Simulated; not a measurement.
# P4C2Si2, r2SCAN: a self-consistent calculation at fixed positions

Program: an electronic-structure code (development build), plane waves with its own PAW datasets. The cell is a known structure type with other elements put in, then strained and with its atoms displaced. It was generated, and needn't be a real material.

## Input

Lengths are in Å, energies in eV and positions fractional. Keys for the starting density, mixing and convergence are left out.

```yaml
crystal:
  lattice:
    - [0.067762, 5.584474, -0.050008]
    - [5.568136, 0.067762, -0.008124]
    - [2.825116, 2.870239, -4.976297]
  atoms:
    - { symbol: P, position: [0.436894, 0.42036, 0.659666] }
    - { symbol: P, position: [0.642026, 0.083402, 0.243165] }
    - { symbol: P, position: [0.870264, 0.907794, 0.737044] }
    - { symbol: P, position: [0.178981, 0.598555, 0.25689] }
    - { symbol: C, position: [0.535416, 0.526689, 0.963646] }
    - { symbol: C, position: [0.264937, 0.749948, 0.488563] }
    - { symbol: Si, position: [0.989388, 0.991836, 0.99098] }
    - { symbol: Si, position: [0.788177, 0.234762, 0.509304] }
kpoints:
  mp_grid: { grid: [4, 4, 4], shift: [0.0, 0.0, 0.5] }
magnetization:
  spin_polarized: false
scf:
  occupations: { method: fermi_dirac }
  lower_state_search: "off"
hamiltonian:
  pseudopotentials: { kind: paw }
  xc: r2scan
basis:
  ecutwfc: 500
```

## Result

- Free energy: -4807.7323 eV per cell, -600.9665 eV per atom (its zero depends on the PAW datasets)
- Energy extrapolated to zero smearing: -4807.6929 eV per cell
- Valence electrons: 36
- k-points at the start of the run: 32
- Spin: not polarised

Electrons near each atom are the smooth valence density's integral over a sphere (radii in Å: P 1.39, C 1.06, Si 1.40). The spheres may overlap, only waves up to 11 Å⁻¹ are summed, and the values aren't ionic charges.

| Atom | Electrons |
|---|---|
| P 1 | 4.40 |
| P 2 | 4.48 |
| P 3 | 4.84 |
| P 4 | 4.36 |
| C 5 | 3.18 |
| C 6 | 3.31 |
| Si 7 | 3.44 |
| Si 8 | 3.83 |

Long-wave Fourier components of the smooth valence density, as its integral over the cell times exp(-iG·r), in electrons:

| h k l | d, Å | Re | Im |
|---|---|---|---|
| 0 0 1 | 4.947 | -2.16 | 0.31 |
| 1 0 1 | 4.899 | -1.95 | 2.27 |
| 0 1 1 | 4.857 | 0.67 | -0.09 |
| 0 1 0 | 4.846 | -0.44 | 1.89 |
| 1 0 0 | 4.825 | -1.91 | 0.81 |
| 1 1 1 | 3.991 | -0.18 | 0.86 |
| 1 -1 0 | 3.895 | 0.55 | 3.31 |
| 1 1 2 | 3.128 | 7.65 | -7.02 |
| 1 1 0 | 3.084 | 8.18 | 5.84 |
| 1 -1 1 | 3.076 | 6.65 | 6.57 |
| 1 -1 -1 | 3.045 | 4.15 | -7.65 |
| 1 0 2 | 2.862 | -1.03 | -1.10 |
| 0 1 2 | 2.841 | -2.91 | 0.78 |
| 0 1 -1 | 2.834 | -0.60 | -0.29 |

This state isn't known to be the ground state.
